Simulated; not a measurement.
# Cl6MnRb2Sr, r2SCAN: a self-consistent calculation at fixed positions

Program: an electronic-structure code (development build), plane waves with its own PAW datasets. The cell is a known structure type with other elements put in, then strained and with its atoms displaced. It was generated, and needn't be a real material.

## Input

Lengths are in Å, energies in eV and positions fractional. Keys for the starting density, mixing and convergence are left out.

```yaml
crystal:
  lattice:
    - [0.010348, 6.870307, 0.022752]
    - [6.907505, 0.010348, -0.013472]
    - [3.468789, 3.423672, -5.051793]
  atoms:
    - { symbol: Cl, position: [0.232645, 0.227246, 0.542339] }
    - { symbol: Cl, position: [0.770099, 0.763147, 0.463498] }
    - { symbol: Mn, position: [0.992209, 0.995871, 0.01029] }
    - { symbol: Rb, position: [0.740851, 0.25236, 0.506976] }
    - { symbol: Rb, position: [0.245124, 0.75533, 0.499178] }
    - { symbol: Cl, position: [0.216114, 0.215489, 0.013795] }
    - { symbol: Cl, position: [0.219971, 0.784736, 0.002712] }
    - { symbol: Cl, position: [0.778727, 0.78524, 0.996597] }
    - { symbol: Cl, position: [0.778268, 0.220792, 0.994102] }
    - { symbol: Sr, position: [0.497063, 0.494171, 0.007486] }
kpoints:
  mp_grid: { grid: [3, 3, 4], shift: [0.0, 0.5, 0.5] }
magnetization:
  spin_polarized: false
scf:
  occupations: { method: fermi_dirac }
  lower_state_search: "off"
hamiltonian:
  pseudopotentials: { kind: paw }
  xc: r2scan
basis:
  ecutwfc: 500
```

## Result

- Free energy: -20534.0993 eV per cell, -2053.4099 eV per atom (its zero depends on the PAW datasets)
- Energy extrapolated to zero smearing: -20533.9811 eV per cell
- Valence electrons: 85
- k-points at the start of the run: 18
- Spin: not polarised

Electrons near each atom are the smooth valence density's integral over a sphere (radii in Å: Cl 1.28, Mn 1.40, Rb 1.40, Sr 1.40). The spheres may overlap, only waves up to 11 Å⁻¹ are summed, and the values aren't ionic charges.

| Atom | Electrons |
|---|---|
| Cl 1 | 6.32 |
| Cl 2 | 6.34 |
| Mn 3 | 15.43 |
| Rb 4 | 7.46 |
| Rb 5 | 7.46 |
| Cl 6 | 6.39 |
| Cl 7 | 6.41 |
| Cl 8 | 6.41 |
| Cl 9 | 6.42 |
| Sr 10 | 8.14 |

Long-wave Fourier components of the smooth valence density, as its integral over the cell times exp(-iG·r), in electrons:

| h k l | d, Å | Re | Im |
|---|---|---|---|
| 0 1 1 | 5.714 | 12.0 | -0.51 |
| 1 0 0 | 5.700 | 11.3 | 0.53 |
| 0 1 0 | 5.694 | 12.0 | 0.06 |
| 1 0 1 | 5.665 | 10.5 | -0.04 |
| 0 0 1 | 5.056 | 18.4 | -0.98 |
| 1 1 1 | 4.878 | 18.6 | 0.39 |
| 1 -1 0 | 4.864 | 18.7 | -1.16 |
| 1 -1 -1 | 3.518 | 18.9 | 2.54 |
| 1 1 0 | 3.514 | 19.0 | 0.97 |
| 1 1 2 | 3.507 | 18.7 | -0.41 |
| 1 -1 1 | 3.492 | 18.7 | -0.26 |
| 0 2 1 | 3.454 | 19.2 | 0.18 |
| 2 0 1 | 3.435 | 18.7 | 0.53 |
| 1 0 -1 | 3.034 | 6.78 | 0.97 |

This state isn't known to be the ground state.
